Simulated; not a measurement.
# Rb3Cl6Sc, a composed functional: a self-consistent calculation at fixed positions

Program: an electronic-structure code (development build), plane waves with its own PAW datasets. The cell is disordered. It was generated, and needn't be a real material.

## Input

Lengths are in Å, energies in eV and positions fractional. Keys for the starting density, mixing and convergence are left out.

```yaml
crystal:
  lattice:
    - [6.3853, 0.392435, -0.342358]
    - [-0.261503, 7.614541, 1.127064]
    - [0.109377, -0.039001, 7.007044]
  atoms:
    - { symbol: Rb, position: [0.803699, 0.350963, 0.835916] }
    - { symbol: Rb, position: [0.581201, 0.796595, 0.354194] }
    - { symbol: Rb, position: [0.092171, 0.465037, 0.33299] }
    - { symbol: Cl, position: [0.455672, 0.165203, 0.527925] }
    - { symbol: Cl, position: [0.646104, 0.795, 0.829333] }
    - { symbol: Cl, position: [0.959021, 0.865345, 0.04195] }
    - { symbol: Cl, position: [0.081449, 0.894282, 0.432305] }
    - { symbol: Cl, position: [0.589534, 0.383438, 0.253807] }
    - { symbol: Cl, position: [0.371997, 0.561529, 0.942667] }
    - { symbol: Sc, position: [0.31687, 0.096081, 0.935887] }
kpoints:
  mp_grid: { grid: [3, 3, 3], shift: [0.0, 0.5, 0.5] }
magnetization:
  spin_polarized: false
scf:
  occupations: { method: fermi_dirac }
  lower_state_search: "off"
hamiltonian:
  pseudopotentials: { kind: paw }
  xc: { exchange: r2scan, correlation: pbesol }
basis:
  ecutwfc: 500
```

## Result

- Free energy: -18527.6600 eV per cell, -1852.7660 eV per atom (its zero depends on the PAW datasets)
- Energy extrapolated to zero smearing: -18527.5422 eV per cell
- Valence electrons: 80
- k-points at the start of the run: 14
- Spin: not polarised

Electrons near each atom are the smooth valence density's integral over a sphere (radii in Å: Rb 1.40, Cl 1.28, Sc 1.40). The spheres may overlap, only waves up to 11 Å⁻¹ are summed, and the values aren't ionic charges.

| Atom | Electrons |
|---|---|
| Rb 1 | 7.45 |
| Rb 2 | 7.46 |
| Rb 3 | 7.46 |
| Cl 4 | 6.20 |
| Cl 5 | 6.18 |
| Cl 6 | 6.16 |
| Cl 7 | 6.19 |
| Cl 8 | 6.26 |
| Cl 9 | 6.19 |
| Sc 10 | 9.04 |

Long-wave Fourier components of the smooth valence density, as its integral over the cell times exp(-iG·r), in electrons:

| h k l | d, Å | Re | Im |
|---|---|---|---|
| 0 1 0 | 7.623 | 1.79 | 1.82 |
| 0 0 1 | 6.933 | 6.81 | -4.00 |
| 1 0 0 | 6.400 | -9.39 | -1.43 |
| 0 1 1 | 5.532 | 3.04 | 5.36 |
| 1 1 0 | 4.962 | -4.38 | -0.76 |
| 1 -1 0 | 4.843 | 4.59 | -8.51 |
| 0 1 -1 | 4.803 | -5.18 | -4.65 |
| 1 0 -1 | 4.802 | 2.14 | 3.39 |
| 1 0 1 | 4.609 | -2.79 | -4.05 |
| 1 -1 -1 | 4.217 | 5.74 | 1.46 |
| 1 1 1 | 4.154 | 10.7 | -6.11 |
| 1 1 -1 | 3.925 | -2.53 | -0.71 |
| 0 2 0 | 3.812 | -0.23 | 12.6 |
| 1 -1 1 | 3.763 | 6.53 | -2.38 |

This state isn't known to be the ground state.
